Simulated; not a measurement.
# Se4Ga4, PBE: a self-consistent calculation at fixed positions

Program: an electronic-structure code (development build), plane waves with its own PAW datasets. The cell matches entry 2105478 of the Crystallography Open Database, at 0.990 times its volume per atom.

## Input

Lengths are in Å, energies in eV and positions fractional. Keys for the starting density, mixing and convergence are left out.

```yaml
crystal:
  lattice:
    - [1.864905, 3.230107, 0.0]
    - [-1.864905, 3.230107, 0.0]
    - [0.0, 0.0, 15.862901]
  atoms:
    - { symbol: Se, position: [0.6667, 0.6666, 0.15] }
    - { symbol: Se, position: [0.6666, 0.6667, 0.85] }
    - { symbol: Ga, position: [0.3333, 0.3334, 0.425] }
    - { symbol: Ga, position: [0.3334, 0.3333, 0.575] }
    - { symbol: Ga, position: [0.0, 0.0, 0.075] }
    - { symbol: Ga, position: [0.0, 0.0, 0.925] }
    - { symbol: Se, position: [0.0, 0.0, 0.35] }
    - { symbol: Se, position: [0.0, 0.0, 0.65] }
kpoints:
  mp_grid: { grid: [6, 6, 2], shift: [0.0, 0.0, 0.0] }
magnetization:
  spin_polarized: false
scf:
  occupations: { method: methfessel_paxton, width: 0.0216 }
  lower_state_search: "off"
hamiltonian:
  pseudopotentials: { kind: paw }
  xc: pbe
basis:
  ecutwfc: 420
```

## Result

- Free energy: -37012.8907 eV per cell, -4626.6113 eV per atom (its zero depends on the PAW datasets)
- Energy extrapolated to zero smearing: -37012.8907 eV per cell
- Valence electrons: 116
- k-points at the start of the run: 26
- Spin: not polarised

Electrons near each atom are the smooth valence density's integral over a sphere (radii in Å: Se 1.40, Ga 1.40). The spheres may overlap, only waves up to 11 Å⁻¹ are summed, and the values aren't ionic charges.

| Atom | Electrons |
|---|---|
| Se 1 | 15.12 |
| Se 2 | 15.12 |
| Ga 3 | 12.18 |
| Ga 4 | 12.18 |
| Ga 5 | 12.17 |
| Ga 6 | 12.17 |
| Se 7 | 15.11 |
| Se 8 | 15.11 |

Long-wave Fourier components of the smooth valence density, as its integral over the cell times exp(-iG·r), in electrons:

| h k l | d, Å | Re | Im |
|---|---|---|---|
| 0 0 2 | 7.931 | 9.97 | 0.00 |
| 0 0 4 | 3.966 | -53.4 | 0.00 |
| 0 1 0 | 3.230 | 20.9 | 3.46 |
| 1 0 0 | 3.230 | 20.9 | 3.46 |
| 1 1 0 | 3.230 | 20.9 | -3.46 |
| 0 1 1 | 3.165 | 5.04 | 26.0 |
| 0 1 -1 | 3.165 | 5.04 | 26.0 |
| 1 0 1 | 3.165 | 5.04 | 26.0 |
| 1 0 -1 | 3.165 | 5.04 | 26.0 |
| 1 1 1 | 3.165 | 5.04 | -26.0 |
| 1 1 -1 | 3.165 | 5.04 | -26.0 |
| 0 1 2 | 2.991 | 2.02 | -15.1 |
| 0 1 -2 | 2.991 | 2.03 | -15.1 |
| 1 0 2 | 2.991 | 2.03 | -15.1 |

This state isn't known to be the ground state.
